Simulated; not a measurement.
# IS3, HSE06: a self-consistent calculation at fixed positions

Program: an electronic-structure code (development build), plane waves with its own PAW datasets. The system is an isolated atom, molecule or cluster in a periodic box.

## Input

Lengths are in Å, energies in eV and positions fractional. Keys for the starting density, mixing and convergence are left out.

```yaml
crystal:
  lattice:
    - [12.34777, 0.0, 0.0]
    - [0.0, 12.236475, 0.0]
    - [0.0, 0.0, 10.917914]
  atoms:
    - { symbol: I, position: [0.481905145, 0.543468708, 0.430176634], spin: 0.25 }
    - { symbol: S, position: [0.524221626, 0.362791807, 0.418146713], spin: 0.25 }
    - { symbol: S, position: [0.634674955, 0.637208193, 0.484613523], spin: 0.25 }
    - { symbol: S, position: [0.365325045, 0.560981785, 0.581853287], spin: 0.25 }
kpoints:
  mp_grid: { grid: [1, 1, 1], shift: [0, 0, 0] }
magnetization:
  spin_polarized: true
scf:
  occupations: { method: gaussian, width: 0.018 }
hamiltonian:
  pseudopotentials: { kind: paw }
  xc: hse06
basis:
  ecutwfc: 420
```

## Result

- Free energy: -10220.0545 eV per cell, -2555.0136 eV per atom (its zero depends on the PAW datasets)
- Valence electrons: 35
- k-points at the start of the run: 1
- Spin: collinear
- Total spin moment of the cell: about 1.0 μB

Electrons near each atom are the smooth valence density's integral over a sphere (radii in Å: I 1.40, S 1.32). The spheres may overlap, only waves up to 11 Å⁻¹ are summed, and the values aren't ionic charges. The spin moments are the program's own, from other spheres that don't overlap.

| Atom | Electrons | Spin moment, μB |
|---|---|---|
| I 1 | 15.30 | -0.01 |
| S 2 | 5.18 | 0.23 |
| S 3 | 5.17 | 0.25 |
| S 4 | 5.28 | 0.14 |

Long-wave Fourier components of the smooth valence density, as its integral over the cell times exp(-iG·r), in electrons:

| h k l | d, Å | Re | Im |
|---|---|---|---|
| 1 0 0 | 12.348 | -29.4 | -0.94 |
| 0 1 0 | 12.236 | -28.4 | 6.46 |
| 0 0 1 | 10.918 | -30.0 | -7.25 |
| 1 1 0 | 8.692 | 23.6 | -1.90 |
| 1 -1 0 | 8.692 | 24.6 | 6.40 |
| 1 0 1 | 8.179 | 27.2 | 8.00 |
| 1 0 -1 | 8.179 | 23.1 | -7.20 |
| 0 1 1 | 8.147 | 23.5 | -0.18 |
| 0 1 -1 | 8.147 | 25.2 | -11.8 |
| 1 1 1 | 6.800 | -20.9 | -3.41 |
| 1 1 -1 | 6.800 | -19.0 | 8.01 |
| 1 -1 1 | 6.800 | -23.5 | -12.3 |
| 1 -1 -1 | 6.800 | -19.2 | 1.19 |
| 2 0 0 | 6.174 | 17.6 | 1.74 |

This state isn't known to be the ground state.
